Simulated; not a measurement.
# Ti2Na2S4Se, PBE: a self-consistent calculation at fixed positions

Program: an electronic-structure code (development build), plane waves with its own PAW datasets. The cell is a crystal's, with a point defect. It was generated, and needn't be a real material.

## Input

Lengths are in Å, energies in eV and positions fractional. Keys for the starting density, mixing and convergence are left out.

```yaml
crystal:
  lattice:
    - [5.39581, 3.112487, 0.005048]
    - [-1.801704, 3.117858, 0.000865]
    - [-1.796018, 1.044541, 7.120316]
  atoms:
    - { symbol: Ti, position: [0.006902, 0.000341, 0.010825] }
    - { symbol: Ti, position: [0.481947, 0.489085, 0.003495] }
    - { symbol: Na, position: [0.221195, 0.26447, 0.491339] }
    - { symbol: Na, position: [0.761408, 0.764054, 0.502871] }
    - { symbol: S, position: [0.130299, 0.607028, 0.806963] }
    - { symbol: S, position: [0.622398, 0.075392, 0.813131] }
    - { symbol: S, position: [0.374459, 0.970212, 0.163618] }
    - { symbol: S, position: [0.852185, 0.40472, 0.170887] }
    - { symbol: Se, position: [0.48878, 0.722973, 0.695566] }
kpoints:
  mp_grid: { grid: [3, 5, 3], shift: [0.0, 0.0, 0.0] }
magnetization:
  spin_polarized: false
scf:
  occupations: { method: fermi_dirac }
  lower_state_search: "off"
hamiltonian:
  pseudopotentials: { kind: paw }
  xc: pbe
basis:
  ecutwfc: 420
```

## Result

- Free energy: -17052.4669 eV per cell, -1894.7185 eV per atom (its zero depends on the PAW datasets)
- Energy extrapolated to zero smearing: -17052.3889 eV per cell
- Valence electrons: 82
- k-points at the start of the run: 23
- Spin: not polarised

Electrons near each atom are the smooth valence density's integral over a sphere (radii in Å: Ti 1.40, Na 1.40, S 1.32, Se 1.40). The spheres may overlap, only waves up to 11 Å⁻¹ are summed, and the values aren't ionic charges.

| Atom | Electrons |
|---|---|
| Ti 1 | 11.04 |
| Ti 2 | 11.71 |
| Na 3 | 8.34 |
| Na 4 | 8.43 |
| S 5 | 5.52 |
| S 6 | 6.23 |
| S 7 | 5.64 |
| S 8 | 5.49 |
| Se 9 | 16.19 |

Long-wave Fourier components of the smooth valence density, as its integral over the cell times exp(-iG·r), in electrons:

| h k l | d, Å | Re | Im |
|---|---|---|---|
| 0 0 1 | 7.121 | 9.06 | 13.2 |
| 1 0 0 | 6.165 | -12.9 | -2.29 |
| 1 0 -1 | 5.030 | 1.17 | 11.9 |
| 1 0 1 | 4.363 | 2.93 | -13.6 |
| 0 0 2 | 3.560 | 12.6 | -9.83 |
| 0 1 1 | 3.491 | -12.1 | -7.42 |
| 0 1 0 | 3.491 | -1.19 | 10.5 |
| 1 0 -2 | 3.293 | 9.91 | -7.52 |
| 1 -1 -1 | 3.086 | 10.5 | -5.85 |
| 1 1 0 | 3.083 | 1.23 | -9.14 |
| 2 0 0 | 3.083 | 11.9 | 1.15 |
| 1 -1 0 | 2.994 | 18.9 | 11.5 |
| 1 1 1 | 2.993 | 26.5 | 6.11 |
| 2 0 -1 | 2.989 | 15.3 | -7.69 |

This state isn't known to be the ground state.
